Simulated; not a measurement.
# InSnY2Au2, HSE06: a self-consistent calculation at fixed positions

Program: an electronic-structure code (development build), plane waves with its own PAW datasets. The cell is a crystal's, with a point defect. It was generated, and needn't be a real material.

## Input

Lengths are in Å, energies in eV and positions fractional. Keys for the starting density, mixing and convergence are left out.

```yaml
crystal:
  lattice:
    - [2.454307, 4.072771, -0.03474]
    - [-2.225872, 3.940884, -0.023521]
    - [-0.017843, -0.053498, 7.423339]
  atoms:
    - { symbol: In, position: [0.677298, 0.661464, 0.482157] }
    - { symbol: Sn, position: [0.316352, 0.372335, 0.974973] }
    - { symbol: "Y", position: [0.933728, 0.066416, 0.239012] }
    - { symbol: "Y", position: [0.983173, 0.022928, 0.739842] }
    - { symbol: Au, position: [0.678563, 0.644377, 0.069395] }
    - { symbol: Au, position: [0.338081, 0.2845, 0.569021] }
kpoints:
  mp_grid: { grid: [3, 3, 1], shift: [0, 0, 0] }
magnetization:
  spin_polarized: false
scf:
  occupations: { method: fermi_dirac }
hamiltonian:
  pseudopotentials: { kind: paw }
  xc: hse06
basis:
  ecutwfc: 420
```

## Result

The hybrid ran on the mesh above. Its free energy and density were then corrected to a 4×5×3 mesh, by adding the change that a PBE run showed between the two meshes.

- Free energy: -45641.0178 eV per cell, -7606.8363 eV per atom (its zero depends on the PAW datasets)
- Valence electrons: 87
- k-points at the start of the run: 5
- Spin: not polarised

Electrons near each atom are the smooth valence density's integral over a sphere (radii in Å: In 1.40, Sn 1.40, Y 1.40, Au 1.40). The spheres may overlap, only waves up to 11 Å⁻¹ are summed, and the values aren't ionic charges.

| Atom | Electrons |
|---|---|
| In 1 | 11.69 |
| Sn 2 | 12.41 |
| Y 3 | 8.89 |
| Y 4 | 8.84 |
| Au 5 | 18.06 |
| Au 6 | 18.03 |

Long-wave Fourier components of the smooth valence density, as its integral over the cell times exp(-iG·r), in electrons:

| h k l | d, Å | Re | Im |
|---|---|---|---|
| 0 0 1 | 7.423 | 0.80 | 0.63 |
| 1 0 0 | 4.140 | -8.96 | 3.54 |
| 1 1 0 | 4.002 | -11.7 | -1.79 |
| 0 1 0 | 3.941 | -10.8 | -5.78 |
| 0 0 2 | 3.711 | 22.8 | -17.8 |
| 1 0 -1 | 3.633 | -13.0 | 5.47 |
| 1 0 1 | 3.599 | 15.3 | 5.08 |
| 1 1 -1 | 3.544 | 15.4 | -1.86 |
| 1 1 1 | 3.502 | -6.42 | -4.98 |
| 0 1 -1 | 3.486 | -16.7 | 5.05 |
| 0 1 1 | 3.475 | 3.42 | 9.55 |
| 1 0 -2 | 2.779 | -23.2 | -7.62 |
| 1 0 2 | 2.748 | -19.8 | 2.55 |
| 1 1 -2 | 2.741 | -20.9 | -6.86 |

This state isn't known to be the ground state.
